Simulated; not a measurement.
# Fe4Al4, a composed functional: a self-consistent calculation at fixed positions

Program: an electronic-structure code (development build), plane waves with its own PAW datasets. The cell is strained, with displaced atoms. It was generated, and needn't be a real material.

## Input

Lengths are in Å, energies in eV and positions fractional. Keys for the starting density, mixing and convergence are left out.

```yaml
crystal:
  lattice:
    - [2.9649, 3.000747, -2.775929]
    - [-3.012785, 3.056257, 2.783553]
    - [3.040963, -0.020131, 2.831861]
  atoms:
    - { symbol: Fe, position: [0.297857, 0.270805, 0.454525] }
    - { symbol: Fe, position: [0.748362, 0.688541, 0.452631] }
    - { symbol: Fe, position: [0.452168, 0.968516, 0.01282] }
    - { symbol: Fe, position: [0.982419, 0.530387, 0.972655] }
    - { symbol: Al, position: [0.964835, 0.962988, 0.996572] }
    - { symbol: Al, position: [0.524664, 0.513158, 0.010722] }
    - { symbol: Al, position: [0.764278, 0.216978, 0.513896] }
    - { symbol: Al, position: [0.25527, 0.734229, 0.46934] }
kpoints:
  mp_grid: { grid: [4, 4, 4], shift: [0.0, 0.5, 0.0] }
magnetization:
  spin_polarized: false
scf:
  occupations: { method: gaussian, width: 0.0141 }
  lower_state_search: "off"
hamiltonian:
  pseudopotentials: { kind: paw }
  xc: { exchange: r2scan, correlation: pbe }
basis:
  ecutwfc: 500
```

## Result

- Free energy: -20100.4841 eV per cell, -2512.5605 eV per atom (its zero depends on the PAW datasets)
- Energy extrapolated to zero smearing: -20100.4835 eV per cell
- Valence electrons: 76
- k-points at the start of the run: 32
- Spin: not polarised

Electrons near each atom are the smooth valence density's integral over a sphere (radii in Å: Fe 1.40, Al 1.40). The spheres may overlap, only waves up to 11 Å⁻¹ are summed, and the values aren't ionic charges.

| Atom | Electrons |
|---|---|
| Fe 1 | 15.87 |
| Fe 2 | 16.13 |
| Fe 3 | 15.93 |
| Fe 4 | 16.06 |
| Al 5 | 2.53 |
| Al 6 | 2.79 |
| Al 7 | 2.39 |
| Al 8 | 2.59 |

Long-wave Fourier components of the smooth valence density, as its integral over the cell times exp(-iG·r), in electrons:

| h k l | d, Å | Re | Im |
|---|---|---|---|
| 0 1 0 | 4.889 | -7.04 | 5.12 |
| 1 0 0 | 4.830 | -3.68 | -1.35 |
| 0 0 1 | 4.144 | 0.95 | -6.72 |
| 1 -1 0 | 4.071 | -0.38 | -12.0 |
| 0 1 -1 | 3.243 | 5.94 | 6.78 |
| 1 0 1 | 3.202 | 3.39 | 1.68 |
| 1 0 -1 | 3.091 | 4.16 | -6.45 |
| 0 1 1 | 3.086 | 5.64 | 4.42 |
| 1 1 0 | 3.028 | -40.7 | -4.03 |
| 1 -1 1 | 3.014 | -42.6 | -6.32 |
| 1 -1 -1 | 2.805 | -38.8 | 8.09 |
| 1 -2 0 | 2.489 | -7.91 | 8.60 |
| 2 -1 0 | 2.465 | -0.94 | 0.41 |
| 1 1 -1 | 2.455 | -0.58 | -8.59 |

This state isn't known to be the ground state.
